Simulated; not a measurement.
# Ca2Ni2N2, r2SCAN +U: a self-consistent calculation at fixed positions

Program: an electronic-structure code (development build), plane waves with its own PAW datasets. The cell is strained, with displaced atoms. It was generated, and needn't be a real material.

## Input

Lengths are in Å, energies in eV and positions fractional. Keys for the starting density, mixing and convergence are left out.

```yaml
crystal:
  lattice:
    - [3.647422, 0.001741, 0.009941]
    - [0.001741, 3.640179, -0.006232]
    - [0.019459, -0.012199, 7.130395]
  atoms:
    - { symbol: Ca, position: [0.993841, 0.991175, 0.251992] }
    - { symbol: Ca, position: [0.994978, 1.9e-05, 0.756529] }
    - { symbol: Ni, position: [0.496364, 0.503565, 0.998693] }
    - { symbol: Ni, position: [0.501385, 0.502351, 0.498641] }
    - { symbol: "N", position: [0.996947, 0.493583, 0.000709] }
    - { symbol: "N", position: [0.505747, 0.008118, 0.501273] }
kpoints:
  mp_grid: { grid: [5, 5, 3], shift: [0.0, 0.0, 0.0] }
magnetization:
  spin_polarized: false
scf:
  occupations: { method: fermi_dirac }
  lower_state_search: "off"
hamiltonian:
  pseudopotentials: { kind: paw }
  xc: r2scan
  hubbard:
    projectors: all-electron-ortho-atomic
    sites: [{ species: Ni, l: d, u_eff: 1.23 }]
basis:
  ecutwfc: 500
```

## Result

- Free energy: -16106.6420 eV per cell, -2684.4403 eV per atom (its zero depends on the PAW datasets)
- Energy extrapolated to zero smearing: -16106.5679 eV per cell
- Valence electrons: 66
- k-points at the start of the run: 38
- Spin: not polarised

Electrons near each atom are the smooth valence density's integral over a sphere (radii in Å: Ca 1.40, Ni 1.38, N 1.02). The spheres may overlap, only waves up to 11 Å⁻¹ are summed, and the values aren't ionic charges.

| Atom | Electrons |
|---|---|
| Ca 1 | 8.57 |
| Ca 2 | 8.57 |
| Ni 3 | 18.17 |
| Ni 4 | 18.18 |
| N 5 | 4.91 |
| N 6 | 4.90 |

Eigenvalues of the Hubbard occupation matrices (for one spin):

- Ni 3 3d: 0.78 0.84 0.84 0.97 0.97
- Ni 4 3d: 0.78 0.83 0.84 0.97 0.97

Long-wave Fourier components of the smooth valence density, as its integral over the cell times exp(-iG·r), in electrons:

| h k l | d, Å | Re | Im |
|---|---|---|---|
| 0 0 1 | 7.130 | 0.25 | 0.00 |
| 1 0 0 | 3.647 | -16.5 | 0.47 |
| 0 1 0 | 3.640 | -16.6 | 0.55 |
| 0 0 2 | 3.565 | 24.3 | 1.09 |
| 1 0 1 | 3.254 | 7.52 | -0.55 |
| 0 1 -1 | 3.247 | -7.44 | 0.09 |
| 1 0 -1 | 3.240 | 7.40 | -0.46 |
| 0 1 1 | 3.238 | -6.76 | 0.21 |
| 1 1 0 | 2.578 | 29.1 | 0.40 |
| 1 -1 0 | 2.575 | 29.0 | 0.74 |
| 1 0 2 | 2.557 | -34.6 | -0.24 |
| 0 1 -2 | 2.551 | -34.5 | -0.14 |
| 0 1 2 | 2.543 | -34.4 | 0.00 |
| 1 0 -2 | 2.543 | -34.4 | -0.47 |

This state isn't known to be the ground state.
